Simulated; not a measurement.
# Mn2Cs2C6N6, PBE: a self-consistent calculation at fixed positions

Program: an electronic-structure code (development build), plane waves with its own PAW datasets. The cell is strained, with displaced atoms. It was generated, and needn't be a real material.

## Input

Lengths are in Å, energies in eV and positions fractional. Keys for the starting density, mixing and convergence are left out.

```yaml
crystal:
  lattice:
    - [-0.017946, 5.333871, 5.301796]
    - [5.268487, 0.035802, 5.248048]
    - [5.353058, 5.364695, -0.04877]
  atoms:
    - { symbol: Mn, position: [0.004586, 0.001846, 0.991731] }
    - { symbol: Mn, position: [0.500252, 0.497488, 0.494222] }
    - { symbol: Cs, position: [0.246192, 0.253741, 0.24685] }
    - { symbol: Cs, position: [0.739353, 0.752861, 0.751338] }
    - { symbol: C, position: [0.676003, 0.323513, 0.316775] }
    - { symbol: C, position: [0.330915, 0.67685, 0.313287] }
    - { symbol: C, position: [0.32331, 0.686568, 0.66512] }
    - { symbol: C, position: [0.684512, 0.322666, 0.681935] }
    - { symbol: C, position: [0.321388, 0.326511, 0.680137] }
    - { symbol: C, position: [0.682926, 0.670633, 0.325863] }
    - { symbol: "N", position: [0.790271, 0.207991, 0.211464] }
    - { symbol: "N", position: [0.207472, 0.786031, 0.207644] }
    - { symbol: "N", position: [0.201711, 0.79701, 0.793179] }
    - { symbol: "N", position: [0.796397, 0.210027, 0.789377] }
    - { symbol: "N", position: [0.209603, 0.209034, 0.795384] }
    - { symbol: "N", position: [0.79725, 0.793096, 0.198752] }
kpoints:
  mp_grid: { grid: [3, 3, 3], shift: [0.0, 0.0, 0.0] }
magnetization:
  spin_polarized: false
scf:
  occupations: { method: fermi_dirac }
  lower_state_search: "off"
hamiltonian:
  pseudopotentials: { kind: paw }
  xc: pbe
basis:
  ecutwfc: 420
```

## Result

- Free energy: -22948.4648 eV per cell, -1434.2791 eV per atom (its zero depends on the PAW datasets)
- Energy extrapolated to zero smearing: -22948.2946 eV per cell
- Valence electrons: 102
- k-points at the start of the run: 14
- Spin: not polarised

Electrons near each atom are the smooth valence density's integral over a sphere (radii in Å: Mn 1.40, Cs 1.40, C 1.06, N 1.02). The spheres may overlap, only waves up to 11 Å⁻¹ are summed, and the values aren't ionic charges.

| Atom | Electrons |
|---|---|
| Mn 1 | 14.17 |
| Mn 2 | 16.40 |
| Cs 3 | 6.67 |
| Cs 4 | 6.67 |
| C 5 | 4.65 |
| C 6 | 4.46 |
| C 7 | 4.25 |
| C 8 | 4.60 |
| C 9 | 4.50 |
| C 10 | 4.33 |
| N 11 | 5.29 |
| N 12 | 5.18 |
| N 13 | 5.08 |
| N 14 | 5.31 |
| N 15 | 5.21 |
| N 16 | 5.11 |

Long-wave Fourier components of the smooth valence density, as its integral over the cell times exp(-iG·r), in electrons:

| h k l | d, Å | Re | Im |
|---|---|---|---|
| 0 0 1 | 6.202 | -1.63 | 0.05 |
| 1 0 0 | 6.155 | -2.02 | -0.23 |
| 1 1 1 | 6.127 | -1.75 | -0.49 |
| 0 1 0 | 6.072 | -2.33 | -0.34 |
| 1 0 1 | 5.331 | 33.4 | 0.54 |
| 0 1 1 | 5.319 | 33.5 | 1.89 |
| 1 1 0 | 5.299 | 33.6 | -0.80 |
| 1 0 -1 | 3.791 | 25.4 | -1.40 |
| 1 1 2 | 3.789 | 24.8 | 1.72 |
| 2 1 1 | 3.760 | 24.9 | 1.98 |
| 0 1 -1 | 3.756 | 25.0 | -1.57 |
| 1 -1 0 | 3.742 | 24.9 | -0.14 |
| 1 2 1 | 3.718 | 24.8 | 1.19 |
| 0 1 2 | 3.235 | -0.20 | 0.83 |

This state isn't known to be the ground state.
